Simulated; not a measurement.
# Mn4Tb2, PBE: a self-consistent calculation at fixed positions

Program: an electronic-structure code (development build), plane waves with its own PAW datasets. The cell matches entry 1539314 of the Crystallography Open Database, at 0.997 times its volume per atom.

## Input

Lengths are in Å, energies in eV and positions fractional. Keys for the starting density, mixing and convergence are left out.

```yaml
crystal:
  lattice:
    - [0.0, 3.805548, 3.805548]
    - [3.805548, 0.0, 3.805548]
    - [3.805548, 3.805548, 0.0]
  atoms:
    - { symbol: Mn, position: [0.625, 0.625, 0.625] }
    - { symbol: Mn, position: [0.125, 0.625, 0.625] }
    - { symbol: Mn, position: [0.625, 0.625, 0.125] }
    - { symbol: Mn, position: [0.625, 0.125, 0.625] }
    - { symbol: Tb, position: [0.0, 0.0, 0.0] }
    - { symbol: Tb, position: [0.25, 0.25, 0.25] }
kpoints:
  mp_grid: { grid: [4, 4, 4], shift: [0.0, 0.0, 0.0] }
magnetization:
  spin_polarized: false
scf:
  occupations: { method: fermi_dirac }
  lower_state_search: "off"
hamiltonian:
  pseudopotentials: { kind: paw }
  xc: pbe
basis:
  ecutwfc: 420
```

## Result

- Free energy: -35470.5650 eV per cell, -5911.7608 eV per atom (its zero depends on the PAW datasets)
- Energy extrapolated to zero smearing: -35469.6947 eV per cell
- Valence electrons: 98
- k-points at the start of the run: 8
- Spin: not polarised

Electrons near each atom are the smooth valence density's integral over a sphere (radii in Å: Mn 1.40, Tb 1.40). The spheres may overlap, only waves up to 11 Å⁻¹ are summed, and the values aren't ionic charges.

| Atom | Electrons |
|---|---|
| Mn 1 | 14.40 |
| Mn 2 | 14.40 |
| Mn 3 | 14.40 |
| Mn 4 | 14.40 |
| Tb 5 | 16.94 |
| Tb 6 | 16.94 |

Long-wave Fourier components of the smooth valence density, as its integral over the cell times exp(-iG·r), in electrons:

| h k l | d, Å | Re | Im |
|---|---|---|---|
| 0 0 1 | 4.394 | -2.99 | 2.99 |
| 0 1 0 | 4.394 | -2.99 | 2.99 |
| 1 0 0 | 4.394 | -2.99 | 2.99 |
| 1 1 1 | 4.394 | -2.99 | -2.99 |
| 0 1 -1 | 2.691 | 21.2 | 0.00 |
| 1 0 -1 | 2.691 | 21.2 | 0.00 |
| 1 1 2 | 2.691 | 21.2 | 0.00 |
| 1 2 1 | 2.691 | 21.2 | 0.00 |
| 1 -1 0 | 2.691 | 21.2 | 0.00 |
| 2 1 1 | 2.691 | 21.2 | 0.00 |
| 0 1 2 | 2.295 | 21.1 | 21.1 |
| 0 2 1 | 2.295 | 21.1 | 21.1 |
| 1 0 2 | 2.295 | 21.1 | 21.1 |
| 1 1 -1 | 2.295 | 21.1 | -21.1 |

This state isn't known to be the ground state.
